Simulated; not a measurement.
# Ru4Al2Nb2, PBE: a self-consistent calculation at fixed positions

Program: an electronic-structure code (development build), plane waves with its own PAW datasets. The cell is disordered. It was generated, and needn't be a real material.

## Input

Lengths are in Å, energies in eV and positions fractional. Keys for the starting density, mixing and convergence are left out.

```yaml
crystal:
  lattice:
    - [4.564044, -0.82139, 0.280644]
    - [0.226183, 4.605812, 0.369091]
    - [-0.527394, -0.376038, 5.521802]
  atoms:
    - { symbol: Ru, position: [0.945803, 0.612224, 0.709597] }
    - { symbol: Ru, position: [0.159676, 0.891533, 0.066674] }
    - { symbol: Ru, position: [0.181332, 0.158325, 0.660258] }
    - { symbol: Ru, position: [0.35701, 0.414661, 0.084944] }
    - { symbol: Al, position: [0.603531, 0.342211, 0.454528] }
    - { symbol: Al, position: [0.861405, 0.448194, 0.124284] }
    - { symbol: Nb, position: [0.672739, 0.046135, 0.851511] }
    - { symbol: Nb, position: [0.646836, 0.849272, 0.313391] }
kpoints:
  mp_grid: { grid: [4, 4, 3], shift: [0.5, 0.0, 0.5] }
magnetization:
  spin_polarized: false
scf:
  occupations: { method: fermi_dirac }
  lower_state_search: "off"
hamiltonian:
  pseudopotentials: { kind: paw }
  xc: pbe
basis:
  ecutwfc: 420
```

## Result

- Free energy: -33689.2744 eV per cell, -4211.1593 eV per atom (its zero depends on the PAW datasets)
- Energy extrapolated to zero smearing: -33689.1436 eV per cell
- Valence electrons: 96
- k-points at the start of the run: 24
- Spin: not polarised

Electrons near each atom are the smooth valence density's integral over a sphere (radii in Å: Ru 1.40, Al 1.40, Nb 1.40). The spheres may overlap, only waves up to 11 Å⁻¹ are summed, and the values aren't ionic charges.

| Atom | Electrons |
|---|---|
| Ru 1 | 15.48 |
| Ru 2 | 15.69 |
| Ru 3 | 15.43 |
| Ru 4 | 15.70 |
| Al 5 | 3.29 |
| Al 6 | 3.39 |
| Nb 7 | 11.77 |
| Nb 8 | 11.78 |

Long-wave Fourier components of the smooth valence density, as the integral over the cell of the density times exp(-iG·r), in electrons:

| h k l | d, Å | Re | Im |
|---|---|---|---|
| 0 0 1 | 5.558 | 15.2 | 9.10 |
| 1 0 0 | 4.609 | 5.65 | -9.62 |
| 0 1 0 | 4.591 | 8.63 | 2.38 |
| 1 0 -1 | 3.584 | -2.36 | -26.3 |
| 0 1 1 | 3.548 | 9.46 | 2.26 |
| 0 1 -1 | 3.531 | -7.14 | 0.33 |
| 1 0 1 | 3.513 | -7.12 | 6.48 |
| 1 -1 0 | 3.474 | 10.2 | -6.28 |
| 1 1 0 | 3.069 | -11.7 | 8.15 |
| 1 -1 -1 | 2.971 | -9.81 | 3.84 |
| 1 -1 1 | 2.921 | 7.71 | -8.20 |
| 0 0 2 | 2.779 | -7.29 | -16.8 |
| 1 1 -1 | 2.699 | 12.8 | 22.4 |
| 1 1 1 | 2.675 | 15.8 | 0.21 |

This state isn't known to be the ground state.
